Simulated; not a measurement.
# La6S6Br4, PBE: a self-consistent calculation at fixed positions

Program: an electronic-structure code (development build), plane waves with its own PAW datasets. The cell is a known structure type with other elements put in, at an estimated volume. It was generated, and needn't be a real material.

## Input

Lengths are in Å, energies in eV and positions fractional. Keys for the starting density, mixing and convergence are left out.

```yaml
crystal:
  lattice:
    - [0.0, 4.261042, 0.0]
    - [4.261042, 0.0, 0.0]
    - [2.130521, 2.130521, -22.171172]
  atoms:
    - { symbol: La, position: [0.05699, 0.05699, 0.88602] }
    - { symbol: La, position: [0.94301, 0.94301, 0.11398] }
    - { symbol: La, position: [0.20865, 0.20865, 0.5827] }
    - { symbol: La, position: [0.79135, 0.79135, 0.4173] }
    - { symbol: La, position: [0.38245, 0.38245, 0.2351] }
    - { symbol: La, position: [0.61755, 0.61755, 0.7649] }
    - { symbol: S, position: [0.14595, 0.14595, 0.7081] }
    - { symbol: S, position: [0.85405, 0.85405, 0.2919] }
    - { symbol: S, position: [0.287, 0.287, 0.426] }
    - { symbol: S, position: [0.713, 0.713, 0.574] }
    - { symbol: S, position: [0.47748, 0.47748, 0.04504] }
    - { symbol: S, position: [0.52252, 0.52252, 0.95496] }
    - { symbol: Br, position: [0.5852, 0.0852, 0.8296] }
    - { symbol: Br, position: [0.0852, 0.5852, 0.8296] }
    - { symbol: Br, position: [0.4148, 0.9148, 0.1704] }
    - { symbol: Br, position: [0.9148, 0.4148, 0.1704] }
kpoints:
  mp_grid: { grid: [4, 4, 1], shift: [0.5, 0.5, 0.5] }
magnetization:
  spin_polarized: false
scf:
  occupations: { method: fermi_dirac }
  lower_state_search: "off"
hamiltonian:
  pseudopotentials: { kind: paw }
  xc: pbe
total_charge: 2
basis:
  ecutwfc: 420
```

## Result

- Free energy: -54076.9049 eV per cell, -3379.8066 eV per atom (its zero depends on the PAW datasets)
- Energy extrapolated to zero smearing: -54076.7834 eV per cell
- Valence electrons: 128
- k-points at the start of the run: 6
- Spin: not polarised

Electrons near each atom are the smooth valence density's integral over a sphere (radii in Å: La 1.40, S 1.32, Br 1.40). The spheres may overlap, only waves up to 11 Å⁻¹ are summed, and the values aren't ionic charges.

| Atom | Electrons |
|---|---|
| La 1 | 8.75 |
| La 2 | 8.75 |
| La 3 | 8.04 |
| La 4 | 8.04 |
| La 5 | 8.53 |
| La 6 | 8.53 |
| S 7 | 5.25 |
| S 8 | 5.25 |
| S 9 | 5.26 |
| S 10 | 5.26 |
| S 11 | 5.42 |
| S 12 | 5.42 |
| Br 13 | 6.84 |
| Br 14 | 6.84 |
| Br 15 | 6.84 |
| Br 16 | 6.84 |

Long-wave Fourier components of the smooth valence density, as its integral over the cell times exp(-iG·r), in electrons:

| h k l | d, Å | Re | Im |
|---|---|---|---|
| 0 0 1 | 22.171 | 10.5 | 0.00 |
| 0 0 2 | 11.086 | -14.4 | 0.00 |
| 0 0 3 | 7.390 | -26.3 | 0.00 |
| 0 0 4 | 5.543 | -11.0 | 0.00 |
| 0 0 5 | 4.434 | 15.0 | 0.00 |
| 0 1 0 | 4.242 | 0.92 | 0.00 |
| 0 1 1 | 4.242 | 0.92 | 0.00 |
| 1 0 0 | 4.242 | 0.92 | 0.00 |
| 1 0 1 | 4.242 | 0.92 | 0.00 |
| 0 1 2 | 4.094 | -4.71 | 0.00 |
| 0 1 -1 | 4.094 | -4.71 | 0.00 |
| 1 0 2 | 4.094 | -4.71 | 0.00 |
| 1 0 -1 | 4.094 | -4.71 | 0.00 |
| 0 1 3 | 3.841 | 4.54 | 0.00 |

This state isn't known to be the ground state.
